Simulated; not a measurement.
# NBiCa3, a composed functional: a self-consistent calculation at fixed positions

Program: an electronic-structure code (development build), plane waves with its own PAW datasets. The cell is a known structure type with other elements put in, at an estimated volume, with no exact symmetry. It was generated, and needn't be a real material.

## Input

Lengths are in Å, energies in eV and positions fractional. Keys for the starting density, mixing and convergence are left out.

```yaml
crystal:
  lattice:
    - [4.8916799, 0.0716245, 0.11083041]
    - [0.0716245, 4.94627565, -0.05369722]
    - [0.11083041, -0.05369722, 5.11391892]
  atoms:
    - { symbol: "N", position: [0.544133, 0.528054, 0.473002] }
    - { symbol: Bi, position: [0.946843, 0.991265, 0.040565] }
    - { symbol: Ca, position: [0.051372, 0.515155, 0.500376] }
    - { symbol: Ca, position: [0.425605, 0.01826, 0.490768] }
    - { symbol: Ca, position: [0.501308, 0.494326, 0.964103] }
kpoints:
  mp_grid: { grid: [4, 4, 4], shift: [0.5, 0.5, 0.0] }
magnetization:
  spin_polarized: false
scf:
  occupations: { method: fermi_dirac }
  lower_state_search: "off"
hamiltonian:
  pseudopotentials: { kind: paw }
  xc: { exchange: { b88: 0.32, rpw86: 0.68 }, correlation: vwn5 }
basis:
  ecutwfc: 420
```

## Result

- Free energy: -18524.7387 eV per cell, -3704.9477 eV per atom (its zero depends on the PAW datasets)
- Energy extrapolated to zero smearing: -18524.7383 eV per cell
- Valence electrons: 50
- k-points at the start of the run: 32
- Spin: not polarised

Electrons near each atom are the smooth valence density's integral over a sphere (radii in Å: N 1.02, Bi 1.40, Ca 1.40). The spheres may overlap, only waves up to 11 Å⁻¹ are summed, and the values aren't ionic charges.

| Atom | Electrons |
|---|---|
| N 1 | 4.74 |
| Bi 2 | 13.04 |
| Ca 3 | 8.56 |
| Ca 4 | 8.52 |
| Ca 5 | 8.48 |

Long-wave Fourier components of the smooth valence density, as its integral over the cell times exp(-iG·r), in electrons:

| h k l | d, Å | Re | Im |
|---|---|---|---|
| 0 0 1 | 5.109 | -1.09 | -2.50 |
| 0 1 0 | 4.944 | -0.60 | 1.05 |
| 1 0 0 | 4.886 | -0.68 | -0.71 |
| 1 0 1 | 3.613 | 6.86 | 4.23 |
| 0 1 -1 | 3.593 | 6.77 | 3.22 |
| 1 1 0 | 3.528 | 6.97 | 2.29 |
| 0 1 1 | 3.514 | 7.11 | -3.79 |
| 1 0 -1 | 3.455 | 5.02 | 9.27 |
| 1 -1 0 | 3.425 | 7.70 | -0.20 |
| 1 1 1 | 2.926 | 19.7 | 3.35 |
| 1 -1 1 | 2.908 | 19.3 | 2.98 |
| 1 1 -1 | 2.881 | 18.8 | 4.85 |
| 1 -1 -1 | 2.785 | 17.9 | 4.62 |
| 0 0 2 | 2.555 | 22.6 | 0.54 |

This state isn't known to be the ground state.
